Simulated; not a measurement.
# Ni6Zn2B3Co, RPBE: a self-consistent calculation at fixed positions

Program: an electronic-structure code (development build), plane waves with its own PAW datasets. The cell is a crystal's, with a point defect. It was generated, and needn't be a real material.

## Input

Lengths are in Å, energies in eV and positions fractional. Keys for the starting density, mixing and convergence are left out.

```yaml
crystal:
  lattice:
    - [-0.018971, 2.93569, -0.021866]
    - [4.900815, -1.499036, 0.016072]
    - [1.661236, 0.051941, -8.448092]
  atoms:
    - { symbol: Ni, position: [0.233085, 0.436105, 0.765226], spin: 2.0 }
    - { symbol: Ni, position: [0.770344, 0.567472, 0.240678], spin: 2.0 }
    - { symbol: Ni, position: [0.440881, 0.975727, 0.723239], spin: 2.0 }
    - { symbol: Ni, position: [0.527281, 0.00633, 0.286887], spin: 2.0 }
    - { symbol: Ni, position: [0.678196, 0.258126, 0.014769], spin: -2.0 }
    - { symbol: Ni, position: [0.361467, 0.738416, 0.990201], spin: -2.0 }
    - { symbol: Zn, position: [0.145192, 0.283383, 0.483483] }
    - { symbol: Zn, position: [0.846412, 0.732539, 0.530774] }
    - { symbol: B, position: [0.113955, 0.321161, 0.194914] }
    - { symbol: B, position: [0.855068, 0.692662, 0.816217] }
    - { symbol: B, position: [0.997015, 0.024252, 0.877494] }
    - { symbol: Co, position: [0.988603, 0.977141, 0.113715], spin: -3.0 }
kpoints:
  mp_grid: { grid: [6, 4, 2], shift: [0.5, 0.0, 0.5] }
magnetization:
  spin_polarized: true
scf:
  occupations: { method: fermi_dirac }
hamiltonian:
  pseudopotentials: { kind: paw }
  xc: rpbe
basis:
  ecutwfc: 420
```

## Result

- Free energy: -47317.7667 eV per cell, -3943.1472 eV per atom (its zero depends on the PAW datasets)
- Energy extrapolated to zero smearing: -47317.6408 eV per cell
- Valence electrons: 158
- k-points at the start of the run: 24
- Spin: collinear
- Total spin moment of the cell: about -1.8 μB

Electrons near each atom are the smooth valence density's integral over a sphere (radii in Å: Ni 1.38, Zn 1.40, B 1.15, Co 1.39). The spheres may overlap, only waves up to 11 Å⁻¹ are summed, and the values aren't ionic charges. The spin moments are the program's own, from other spheres that don't overlap.

| Atom | Electrons | Spin moment, μB |
|---|---|---|
| Ni 1 | 18.06 | -0.01 |
| Ni 2 | 18.24 | -0.14 |
| Ni 3 | 18.31 | 0.01 |
| Ni 4 | 18.32 | -0.30 |
| Ni 5 | 18.61 | -0.32 |
| Ni 6 | 18.44 | -0.12 |
| Zn 7 | 11.31 | 0.00 |
| Zn 8 | 11.37 | 0.00 |
| B 9 | 3.27 | 0.01 |
| B 10 | 3.25 | 0.00 |
| B 11 | 3.37 | 0.01 |
| Co 12 | 18.69 | -0.94 |

Long-wave Fourier components of the smooth valence density, as its integral over the cell times exp(-iG·r), in electrons:

| h k l | d, Å | Re | Im |
|---|---|---|---|
| 0 0 1 | 8.449 | 24.1 | -8.22 |
| 0 1 0 | 4.800 | 12.5 | 4.14 |
| 0 1 1 | 4.567 | 6.98 | -6.99 |
| 0 0 2 | 4.225 | -10.6 | -11.8 |
| 0 1 -1 | 3.867 | 1.96 | 8.75 |
| 0 1 2 | 3.525 | 1.72 | -12.6 |
| 0 1 -2 | 2.906 | -5.31 | 8.53 |
| 1 -1 0 | 2.819 | -13.5 | 2.10 |
| 0 0 3 | 2.816 | 10.1 | -9.43 |
| 1 0 0 | 2.795 | -11.7 | 0.53 |
| 1 0 1 | 2.711 | 23.6 | -4.43 |
| 1 -1 -1 | 2.709 | 2.70 | 7.54 |
| 0 1 3 | 2.663 | -3.88 | -9.28 |
| 1 -1 1 | 2.641 | -33.7 | -3.64 |

This state isn't known to be the ground state.
